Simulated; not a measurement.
# Ga2Ca2N2, r2SCAN: a self-consistent calculation at fixed positions

Program: an electronic-structure code (development build), plane waves with its own PAW datasets. The cell is a slab in vacuum. It was generated, and needn't be a real material.

## Input

Lengths are in Å, energies in eV and positions fractional. Keys for the starting density, mixing and convergence are left out.

```yaml
crystal:
  lattice:
    - [3.563772, 0.0, 0.0]
    - [-0.108384, -7.592969, 0.0]
    - [0.0, 0.0, 18.79915594]
  atoms:
    - { symbol: Ga, position: [0.991831, 0.092135, 0.45337111] }
    - { symbol: Ga, position: [0.517486, 0.908786, 0.54785204] }
    - { symbol: Ca, position: [0.008074, 0.646474, 0.45214796] }
    - { symbol: Ca, position: [0.522727, 0.355509, 0.54582155] }
    - { symbol: "N", position: [0.001281, 0.329576, 0.45471483] }
    - { symbol: "N", position: [0.546585, 0.664607, 0.54391025] }
kpoints:
  mp_grid: { grid: [5, 3, 1], shift: [0.0, 0.5, 0.0] }
magnetization:
  spin_polarized: false
scf:
  occupations: { method: cold, width: 0.0409 }
  lower_state_search: "off"
hamiltonian:
  pseudopotentials: { kind: paw }
  xc: r2scan
efield:
  axis: 3
  dipole_correction: true
basis:
  ecutwfc: 500
```

## Result

- Free energy: -11994.3950 eV per cell, -1999.0658 eV per atom (its zero depends on the PAW datasets)
- Energy extrapolated to zero smearing: -11994.3950 eV per cell
- Valence electrons: 56
- k-points at the start of the run: 8
- Spin: not polarised

Electrons near each atom are the smooth valence density's integral over a sphere (radii in Å: Ga 1.40, Ca 1.40, N 1.02). The spheres may overlap, only waves up to 11 Å⁻¹ are summed, and the values aren't ionic charges.

| Atom | Electrons |
|---|---|
| Ga 1 | 12.29 |
| Ga 2 | 12.16 |
| Ca 3 | 8.51 |
| Ca 4 | 8.53 |
| N 5 | 4.81 |
| N 6 | 4.77 |

Long-wave Fourier components of the smooth valence density, as its integral over the cell times exp(-iG·r), in electrons:

| h k l | d, Å | Re | Im |
|---|---|---|---|
| 0 0 1 | 18.799 | -52.9 | -0.06 |
| 0 0 2 | 9.400 | 44.4 | 0.11 |
| 0 1 0 | 7.593 | 4.83 | -0.09 |
| 0 1 1 | 7.040 | -7.03 | 0.21 |
| 0 1 -1 | 7.040 | -2.05 | 0.01 |
| 0 0 3 | 6.266 | -32.0 | -0.12 |
| 0 1 2 | 5.907 | 8.37 | -0.32 |
| 0 1 -2 | 5.907 | -0.88 | -0.01 |
| 0 1 3 | 4.833 | -8.73 | 0.39 |
| 0 1 -3 | 4.833 | 3.52 | 0.10 |
| 0 0 4 | 4.700 | 18.1 | 0.10 |
| 0 1 4 | 3.996 | 8.19 | -0.39 |
| 0 1 -4 | 3.996 | -5.61 | -0.27 |
| 0 2 0 | 3.796 | 0.91 | -0.17 |

This state isn't known to be the ground state.
